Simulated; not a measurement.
# Li2RuBr6, r2SCAN: a self-consistent calculation at fixed positions

Program: an electronic-structure code (development build), plane waves with its own PAW datasets. The cell is a known structure type with other elements put in, at an estimated volume. It was generated, and needn't be a real material.

## Input

Lengths are in Å, energies in eV and positions fractional. Keys for the starting density, mixing and convergence are left out.

```yaml
crystal:
  lattice:
    - [0.0, 4.870163, 4.870163]
    - [4.870163, 0.0, 4.870163]
    - [4.870163, 4.870163, 0.0]
  atoms:
    - { symbol: Li, position: [0.25, 0.25, 0.25] }
    - { symbol: Li, position: [0.75, 0.75, 0.75] }
    - { symbol: Ru, position: [0.0, 0.0, 0.0] }
    - { symbol: Br, position: [0.756, 0.244, 0.244] }
    - { symbol: Br, position: [0.244, 0.756, 0.244] }
    - { symbol: Br, position: [0.244, 0.756, 0.756] }
    - { symbol: Br, position: [0.756, 0.244, 0.756] }
    - { symbol: Br, position: [0.244, 0.244, 0.756] }
    - { symbol: Br, position: [0.756, 0.756, 0.244] }
kpoints:
  mp_grid: { grid: [3, 3, 3], shift: [0.0, 0.0, 0.0] }
magnetization:
  spin_polarized: false
scf:
  occupations: { method: tetrahedron }
  lower_state_search: "off"
hamiltonian:
  pseudopotentials: { kind: paw }
  xc: r2scan
basis:
  ecutwfc: 500
```

## Result

- Free energy: -23064.2885 eV per cell, -2562.6987 eV per atom (its zero depends on the PAW datasets)
- Valence electrons: 64
- k-points at the start of the run: 4
- Spin: not polarised

Electrons near each atom are the smooth valence density's integral over a sphere (radii in Å: Li 1.40, Ru 1.40, Br 1.40). The spheres may overlap, only waves up to 11 Å⁻¹ are summed, and the values aren't ionic charges.

| Atom | Electrons |
|---|---|
| Li 1 | 2.10 |
| Li 2 | 2.10 |
| Ru 3 | 15.49 |
| Br 4 | 6.18 |
| Br 5 | 6.18 |
| Br 6 | 6.18 |
| Br 7 | 6.18 |
| Br 8 | 6.18 |
| Br 9 | 6.18 |

Long-wave Fourier components of the smooth valence density, as its integral over the cell times exp(-iG·r), in electrons:

| h k l | d, Å | Re | Im |
|---|---|---|---|
| 0 0 1 | 5.624 | 14.8 | 0.00 |
| 0 1 0 | 5.624 | 14.8 | 0.00 |
| 1 0 0 | 5.624 | 14.8 | 0.00 |
| 1 1 1 | 5.624 | 14.8 | 0.00 |
| 0 1 1 | 4.870 | 18.7 | 0.00 |
| 1 0 1 | 4.870 | 18.7 | 0.00 |
| 1 1 0 | 4.870 | 18.7 | 0.00 |
| 0 1 -1 | 3.444 | 7.03 | 0.00 |
| 1 0 -1 | 3.444 | 7.03 | 0.00 |
| 1 1 2 | 3.444 | 7.03 | 0.00 |
| 1 2 1 | 3.444 | 7.03 | 0.00 |
| 1 -1 0 | 3.444 | 7.03 | 0.00 |
| 2 1 1 | 3.444 | 7.03 | 0.00 |
| 0 1 2 | 2.937 | 9.23 | 0.00 |

This state isn't known to be the ground state.
